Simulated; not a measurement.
# FeKS3, r2SCAN: a self-consistent calculation at fixed positions

Program: an electronic-structure code (development build), plane waves with its own PAW datasets. The cell is a known structure type with other elements put in, at an estimated volume. It was generated, and needn't be a real material.

## Input

Lengths are in Å, energies in eV and positions fractional. Keys for the starting density, mixing and convergence are left out.

```yaml
crystal:
  lattice:
    - [4.655838, 0.0, 0.0]
    - [0.0, 4.655838, 0.0]
    - [0.0, 0.0, 4.655838]
  atoms:
    - { symbol: Fe, position: [0.0, 0.0, 0.0] }
    - { symbol: K, position: [0.5, 0.5, 0.5] }
    - { symbol: S, position: [0.5, 0.0, 0.0] }
    - { symbol: S, position: [0.0, 0.5, 0.0] }
    - { symbol: S, position: [0.0, 0.0, 0.5] }
kpoints:
  mp_grid: { grid: [4, 4, 4], shift: [0.5, 0.5, 0.5] }
magnetization:
  spin_polarized: false
scf:
  occupations: { method: fermi_dirac, width: 0.0208 }
  lower_state_search: "off"
hamiltonian:
  pseudopotentials: { kind: paw }
  xc: r2scan
basis:
  ecutwfc: 500
```

## Result

- Free energy: -8746.0874 eV per cell, -1749.2175 eV per atom (its zero depends on the PAW datasets)
- Energy extrapolated to zero smearing: -8746.0655 eV per cell
- Valence electrons: 43
- k-points at the start of the run: 4
- Spin: not polarised

Electrons near each atom are the smooth valence density's integral over a sphere (radii in Å: Fe 1.40, K 1.40, S 1.32). The spheres may overlap, only waves up to 11 Å⁻¹ are summed, and the values aren't ionic charges.

| Atom | Electrons |
|---|---|
| Fe 1 | 15.87 |
| K 2 | 7.85 |
| S 3 | 5.21 |
| S 4 | 5.21 |
| S 5 | 5.21 |

Long-wave Fourier components of the smooth valence density, as its integral over the cell times exp(-iG·r), in electrons:

| h k l | d, Å | Re | Im |
|---|---|---|---|
| 0 0 1 | 4.656 | 11.1 | 0.00 |
| 0 1 0 | 4.656 | 11.1 | 0.00 |
| 1 0 0 | 4.656 | 11.1 | 0.00 |
| 0 1 1 | 3.292 | 14.3 | 0.00 |
| 0 1 -1 | 3.292 | 14.3 | 0.00 |
| 1 0 1 | 3.292 | 14.3 | 0.00 |
| 1 0 -1 | 3.292 | 14.3 | 0.00 |
| 1 1 0 | 3.292 | 14.3 | 0.00 |
| 1 -1 0 | 3.292 | 14.3 | 0.00 |
| 1 1 1 | 2.688 | -0.07 | 0.00 |
| 1 1 -1 | 2.688 | -0.07 | 0.00 |
| 1 -1 1 | 2.688 | -0.07 | 0.00 |
| 1 -1 -1 | 2.688 | -0.07 | 0.00 |
| 0 0 2 | 2.328 | 17.6 | 0.00 |

This state isn't known to be the ground state.
